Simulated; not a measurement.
# Cu2Nd2As4, a composed functional: a self-consistent calculation at fixed positions

Program: an electronic-structure code (development build), plane waves with its own PAW datasets. The cell is a known structure type with other elements put in, at an estimated volume. It was generated, and needn't be a real material.

## Input

Lengths are in Å, energies in eV and positions fractional. Keys for the starting density, mixing and convergence are left out.

```yaml
crystal:
  lattice:
    - [3.887918, 0.0, 0.0]
    - [0.0, 3.887918, 0.0]
    - [0.0, 0.0, 9.859444]
  atoms:
    - { symbol: Cu, position: [0.75, 0.25, 0.5] }
    - { symbol: Cu, position: [0.25, 0.75, 0.5] }
    - { symbol: Nd, position: [0.25, 0.25, 0.23624] }
    - { symbol: Nd, position: [0.75, 0.75, 0.76376] }
    - { symbol: As, position: [0.75, 0.25, 0.0] }
    - { symbol: As, position: [0.25, 0.75, 0.0] }
    - { symbol: As, position: [0.75, 0.75, 0.33484] }
    - { symbol: As, position: [0.25, 0.25, 0.66516] }
kpoints:
  mp_grid: { grid: [5, 5, 2], shift: [0.5, 0.5, 0.0] }
magnetization:
  spin_polarized: false
scf:
  occupations: { method: fermi_dirac }
  lower_state_search: "off"
hamiltonian:
  pseudopotentials: { kind: paw }
  xc: { exchange: { b88: 0.33, slater: 0.67 }, correlation: lyp }
basis:
  ecutwfc: 420
```

## Result

- Free energy: -46567.2878 eV per cell, -5820.9110 eV per atom (its zero depends on the PAW datasets)
- Energy extrapolated to zero smearing: -46566.7344 eV per cell
- Valence electrons: 126
- k-points at the start of the run: 12
- Spin: not polarised

Electrons near each atom are the smooth valence density's integral over a sphere (radii in Å: Cu 1.40, Nd 1.40, As 1.40). The spheres may overlap, only waves up to 11 Å⁻¹ are summed, and the values aren't ionic charges.

| Atom | Electrons |
|---|---|
| Cu 1 | 18.68 |
| Cu 2 | 18.68 |
| Nd 3 | 11.62 |
| Nd 4 | 11.62 |
| As 5 | 14.09 |
| As 6 | 14.09 |
| As 7 | 14.36 |
| As 8 | 14.36 |

Long-wave Fourier components of the smooth valence density, as its integral over the cell times exp(-iG·r), in electrons:

| h k l | d, Å | Re | Im |
|---|---|---|---|
| 0 0 1 | 9.859 | -20.6 | 0.00 |
| 0 0 2 | 4.930 | 27.0 | 0.00 |
| 0 1 1 | 3.617 | 3.36 | 0.00 |
| 0 1 -1 | 3.617 | -3.36 | 0.00 |
| 1 0 1 | 3.617 | 3.36 | 0.00 |
| 1 0 -1 | 3.617 | -3.36 | 0.00 |
| 0 0 3 | 3.287 | 8.52 | 0.00 |
| 0 1 2 | 3.053 | -20.2 | 0.00 |
| 0 1 -2 | 3.053 | 20.2 | 0.00 |
| 1 0 2 | 3.053 | -20.2 | 0.00 |
| 1 0 -2 | 3.053 | 20.2 | 0.00 |
| 1 1 0 | 2.749 | 16.4 | 0.00 |
| 1 -1 0 | 2.749 | -16.4 | 0.00 |
| 1 1 1 | 2.648 | -0.52 | 0.00 |

This state isn't known to be the ground state.
